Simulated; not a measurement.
# PtF6Zn, PBEsol: a self-consistent calculation at fixed positions

Program: an electronic-structure code (development build), plane waves with its own PAW datasets. The cell is strained, with displaced atoms. It was generated, and needn't be a real material.

## Input

Lengths are in Å, energies in eV and positions fractional. Keys for the starting density, mixing and convergence are left out.

```yaml
crystal:
  lattice:
    - [2.334508, 4.112583, 0.085445]
    - [-2.735491, 4.344091, -0.022373]
    - [0.233396, -2.785206, 4.636976]
  atoms:
    - { symbol: Pt, position: [0.013216, 0.991828, 0.975596] }
    - { symbol: F, position: [0.235004, 0.63267, 0.732633] }
    - { symbol: F, position: [0.876418, 0.220945, 0.733423] }
    - { symbol: F, position: [0.661543, 0.864403, 0.747458] }
    - { symbol: F, position: [0.788926, 0.332428, 0.25625] }
    - { symbol: F, position: [0.136924, 0.761553, 0.268574] }
    - { symbol: F, position: [0.338304, 0.167003, 0.268263] }
    - { symbol: Zn, position: [0.514253, 0.522248, 0.532868] }
kpoints:
  mp_grid: { grid: [5, 4, 4], shift: [0.0, 0.0, 0.0] }
magnetization:
  spin_polarized: false
scf:
  occupations: { method: methfessel_paxton, width: 0.2402 }
  lower_state_search: "off"
hamiltonian:
  pseudopotentials: { kind: paw }
  xc: pbesol
basis:
  ecutwfc: 420
```

## Result

- Free energy: -20462.5939 eV per cell, -2557.8242 eV per atom (its zero depends on the PAW datasets)
- Energy extrapolated to zero smearing: -20462.5939 eV per cell
- Valence electrons: 72
- k-points at the start of the run: 42
- Spin: not polarised

Electrons near each atom are the smooth valence density's integral over a sphere (radii in Å: Pt 1.40, F 0.96, Zn 1.40). The spheres may overlap, only waves up to 11 Å⁻¹ are summed, and the values aren't ionic charges.

| Atom | Electrons |
|---|---|
| Pt 1 | 18.06 |
| F 2 | 6.87 |
| F 3 | 6.75 |
| F 4 | 6.83 |
| F 5 | 6.76 |
| F 6 | 6.64 |
| F 7 | 6.75 |
| Zn 8 | 12.25 |

Long-wave Fourier components of the smooth valence density, as the integral over the cell of the density times exp(-iG·r), in electrons:

| h k l | d, Å | Re | Im |
|---|---|---|---|
| 0 0 1 | 4.654 | 0.94 | 4.02 |
| 0 1 0 | 4.265 | 5.37 | 0.59 |
| 1 0 0 | 4.040 | 7.51 | -0.78 |
| 1 1 -1 | 4.015 | 4.74 | -2.39 |
| 0 1 -1 | 3.848 | 29.3 | -1.11 |
| 1 1 0 | 3.636 | 27.1 | -0.88 |
| 1 0 -1 | 3.508 | 26.7 | -0.22 |
| 1 0 1 | 2.736 | 10.7 | -1.23 |
| 0 1 1 | 2.724 | 10.5 | -0.09 |
| 1 1 -2 | 2.665 | 11.7 | -1.60 |
| 1 2 -1 | 2.559 | 3.48 | -1.75 |
| 1 -1 0 | 2.525 | 5.35 | 1.79 |
| 0 1 -2 | 2.408 | -0.11 | -3.95 |
| 2 1 -1 | 2.363 | 1.66 | -2.17 |

This state isn't known to be the ground state.
